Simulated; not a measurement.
# IrBi4N4H6, r2SCAN: a self-consistent calculation at fixed positions

Program: an electronic-structure code (development build), plane waves with its own PAW datasets. The cell is a known structure type with other elements put in, at an estimated volume. It was generated, and needn't be a real material.

## Input

Lengths are in Å, energies in eV and positions fractional. Keys for the starting density, mixing and convergence are left out.

```yaml
crystal:
  lattice:
    - [5.473245, 0.0, 0.0]
    - [1.255415, 6.826815, 0.0]
    - [1.787551, 1.18117, 7.2146]
  atoms:
    - { symbol: Ir, position: [0.0, 0.0, 0.0] }
    - { symbol: Bi, position: [0.3574, 0.2444, 0.112] }
    - { symbol: Bi, position: [0.6426, 0.7556, 0.888] }
    - { symbol: Bi, position: [0.3793, 0.7388, 0.6422] }
    - { symbol: Bi, position: [0.6207, 0.2612, 0.3578] }
    - { symbol: "N", position: [0.392, 0.8104, 0.8191] }
    - { symbol: "N", position: [0.608, 0.1896, 0.1809] }
    - { symbol: "N", position: [0.9878, 0.261, 0.7281] }
    - { symbol: "N", position: [0.0122, 0.739, 0.2719] }
    - { symbol: H, position: [0.125, 0.791, 0.375] }
    - { symbol: H, position: [0.875, 0.209, 0.625] }
    - { symbol: H, position: [0.123093, 0.574807, 0.225294] }
    - { symbol: H, position: [0.876907, 0.425193, 0.774706] }
    - { symbol: H, position: [0.211943, 0.289159, 0.647707] }
    - { symbol: H, position: [0.788057, 0.710841, 0.352293] }
kpoints:
  mp_grid: { grid: [4, 3, 3], shift: [0.0, 0.5, 0.5] }
magnetization:
  spin_polarized: false
scf:
  occupations: { method: fermi_dirac, width: 0.0205 }
  lower_state_search: "off"
hamiltonian:
  pseudopotentials: { kind: paw }
  xc: r2scan
basis:
  ecutwfc: 500
```

## Result

- Free energy: -63186.5315 eV per cell, -4212.4354 eV per atom (its zero depends on the PAW datasets)
- Energy extrapolated to zero smearing: -63186.5284 eV per cell
- Valence electrons: 103
- k-points at the start of the run: 19
- Spin: not polarised

Electrons near each atom are the smooth valence density's integral over a sphere (radii in Å: Ir 1.40, Bi 1.40, N 1.02, H 0.66). The spheres may overlap, only waves up to 11 Å⁻¹ are summed, and the values aren't ionic charges.

| Atom | Electrons |
|---|---|
| Ir 1 | 15.46 |
| Bi 2 | 14.16 |
| Bi 3 | 14.16 |
| Bi 4 | 14.20 |
| Bi 5 | 14.20 |
| N 6 | 6.63 |
| N 7 | 6.63 |
| N 8 | 4.83 |
| N 9 | 4.83 |
| H 10 | 0.65 |
| H 11 | 0.65 |
| H 12 | 0.63 |
| H 13 | 0.63 |
| H 14 | 0.63 |
| H 15 | 0.63 |

Long-wave Fourier components of the smooth valence density, as its integral over the cell times exp(-iG·r), in electrons:

| h k l | d, Å | Re | Im |
|---|---|---|---|
| 0 0 1 | 7.215 | 19.6 | 0.00 |
| 0 1 0 | 6.737 | 15.5 | 0.00 |
| 0 1 1 | 5.376 | -12.3 | 0.00 |
| 1 0 0 | 5.264 | -13.0 | 0.00 |
| 1 0 1 | 4.752 | 12.7 | 0.00 |
| 0 1 -1 | 4.569 | 43.3 | 0.00 |
| 1 1 0 | 4.464 | 13.6 | 0.00 |
| 1 1 1 | 4.397 | 27.9 | 0.00 |
| 1 -1 0 | 3.891 | 5.88 | 0.00 |
| 1 0 -1 | 3.883 | 3.54 | 0.00 |
| 0 0 2 | 3.607 | -2.89 | 0.00 |
| 1 -1 1 | 3.516 | -3.80 | 0.00 |
| 0 1 2 | 3.418 | 1.47 | 0.00 |
| 1 1 -1 | 3.389 | -38.9 | 0.00 |

This state isn't known to be the ground state.
